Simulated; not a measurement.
# B4F8, r2SCAN: a self-consistent calculation at fixed positions

Program: an electronic-structure code (development build), plane waves with its own PAW datasets. The cell is a crystal's, with a point defect. It was generated, and needn't be a real material.

## Input

Lengths are in Å, energies in eV and positions fractional. Keys for the starting density, mixing and convergence are left out.

```yaml
crystal:
  lattice:
    - [5.445014, -0.012457, -0.000461]
    - [-0.014828, 6.490444, -0.006202]
    - [-1.037132, -0.002103, 4.687716]
  atoms:
    - { symbol: B, position: [0.63265, 0.061857, 0.496441] }
    - { symbol: F, position: [0.86706, 0.564908, 0.006953] }
    - { symbol: B, position: [0.372482, 0.942504, 0.510964] }
    - { symbol: B, position: [0.133591, 0.440341, 0.996777] }
    - { symbol: F, position: [0.728586, 0.20475, 0.682586] }
    - { symbol: F, position: [0.764862, 0.701302, 0.821305] }
    - { symbol: F, position: [0.266019, 0.798011, 0.323116] }
    - { symbol: F, position: [0.232574, 0.300212, 0.186793] }
    - { symbol: B, position: [0.743127, 0.036138, 0.28941] }
    - { symbol: F, position: [0.745443, 0.53281, 0.216666] }
    - { symbol: F, position: [0.242434, 0.96145, 0.716883] }
    - { symbol: F, position: [0.246937, 0.46223, 0.783423] }
kpoints:
  mp_grid: { grid: [4, 3, 4], shift: [0.5, 0.0, 0.0] }
magnetization:
  spin_polarized: false
scf:
  occupations: { method: fermi_dirac }
  lower_state_search: "off"
hamiltonian:
  pseudopotentials: { kind: paw }
  xc: r2scan
basis:
  ecutwfc: 500
```

## Result

- Free energy: -7083.4598 eV per cell, -590.2883 eV per atom (its zero depends on the PAW datasets)
- Energy extrapolated to zero smearing: -7083.3371 eV per cell
- Valence electrons: 68
- k-points at the start of the run: 24
- Spin: not polarised

Electrons near each atom are the smooth valence density's integral over a sphere (radii in Å: B 1.15, F 0.96). The spheres may overlap, only waves up to 11 Å⁻¹ are summed, and the values aren't ionic charges.

| Atom | Electrons |
|---|---|
| B 1 | 4.91 |
| F 2 | 7.32 |
| B 3 | 5.05 |
| B 4 | 5.06 |
| F 5 | 6.86 |
| F 6 | 6.98 |
| F 7 | 6.86 |
| F 8 | 6.84 |
| B 9 | 2.83 |
| F 10 | 6.91 |
| F 11 | 6.85 |
| F 12 | 6.85 |

Long-wave Fourier components of the smooth valence density, as its integral over the cell times exp(-iG·r), in electrons:

| h k l | d, Å | Re | Im |
|---|---|---|---|
| 0 1 0 | 6.490 | -7.71 | 2.44 |
| 1 0 0 | 5.316 | 2.32 | -0.93 |
| 0 0 1 | 4.688 | 4.22 | 3.98 |
| 1 -1 0 | 4.123 | -5.67 | -8.32 |
| 1 1 0 | 4.103 | -9.33 | -5.40 |
| 1 0 -1 | 3.967 | 10.4 | 3.82 |
| 0 1 -1 | 3.804 | -17.6 | -2.87 |
| 0 1 1 | 3.797 | -15.9 | 5.89 |
| 1 -1 -1 | 3.388 | 12.4 | -2.30 |
| 1 1 -1 | 3.382 | -8.64 | -2.53 |
| 0 2 0 | 3.245 | 4.64 | -0.57 |
| 1 0 1 | 3.191 | 5.21 | 4.13 |
| 1 -1 1 | 2.868 | 7.65 | -3.82 |
| 1 1 1 | 2.858 | -19.2 | 0.07 |

This state isn't known to be the ground state.
